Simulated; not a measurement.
# MgF5, HSE06: a self-consistent calculation at fixed positions

Program: an electronic-structure code (development build), plane waves with its own PAW datasets. The system is an isolated atom, molecule or cluster in a periodic box.

## Input

Lengths are in Å, energies in eV and positions fractional. Keys for the starting density, mixing and convergence are left out.

```yaml
crystal:
  lattice:
    - [12.185927, 0.0, 0.0]
    - [0.0, 12.185927, 0.0]
    - [0.0, 0.0, 12.185927]
  atoms:
    - { symbol: Mg, position: [0.5, 0.5, 0.5] }
    - { symbol: F, position: [0.664537753, 0.5, 0.5] }
    - { symbol: F, position: [0.417731124, 0.642493874, 0.5] }
    - { symbol: F, position: [0.417731124, 0.357506126, 0.5] }
    - { symbol: F, position: [0.5, 0.5, 0.664537753] }
    - { symbol: F, position: [0.5, 0.5, 0.335462247] }
kpoints:
  mp_grid: { grid: [1, 1, 1], shift: [0, 0, 0] }
magnetization:
  spin_polarized: false
scf:
  occupations: { method: fermi_dirac }
hamiltonian:
  pseudopotentials: { kind: paw }
  xc: hse06
total_charge: -1
basis:
  ecutwfc: 420
```

## Result

- Free energy: -5963.0449 eV per cell, -993.8408 eV per atom (its zero depends on the PAW datasets)
- Valence electrons: 46
- Spin: not polarised

Electrons near each atom are the smooth valence density's integral over a sphere (radii in Å: Mg 1.40, F 0.96). The spheres may overlap, only waves up to 11 Å⁻¹ are summed, and the values aren't ionic charges.

| Atom | Electrons |
|---|---|
| Mg 1 | 9.53 |
| F 2 | 6.57 |
| F 3 | 6.57 |
| F 4 | 6.57 |
| F 5 | 6.54 |
| F 6 | 6.54 |

Long-wave Fourier components of the smooth valence density, as its integral over the cell times exp(-iG·r), in electrons:

| h k l | d, Å | Re | Im |
|---|---|---|---|
| 0 0 1 | 12.186 | -38.0 | 0.00 |
| 0 1 0 | 12.186 | -39.6 | 0.00 |
| 1 0 0 | 12.186 | -39.6 | -0.94 |
| 0 1 1 | 8.617 | 32.0 | 0.00 |
| 0 1 -1 | 8.617 | 32.0 | 0.00 |
| 1 0 1 | 8.617 | 32.0 | 0.92 |
| 1 0 -1 | 8.617 | 32.0 | 0.92 |
| 1 1 0 | 8.617 | 34.2 | -1.72 |
| 1 -1 0 | 8.617 | 34.2 | -1.72 |
| 1 1 1 | 7.035 | -26.8 | 1.69 |
| 1 1 -1 | 7.035 | -26.8 | 1.69 |
| 1 -1 1 | 7.035 | -26.8 | 1.69 |
| 1 -1 -1 | 7.035 | -26.8 | 1.69 |
| 0 0 2 | 6.093 | 22.5 | 0.00 |

This state isn't known to be the ground state.
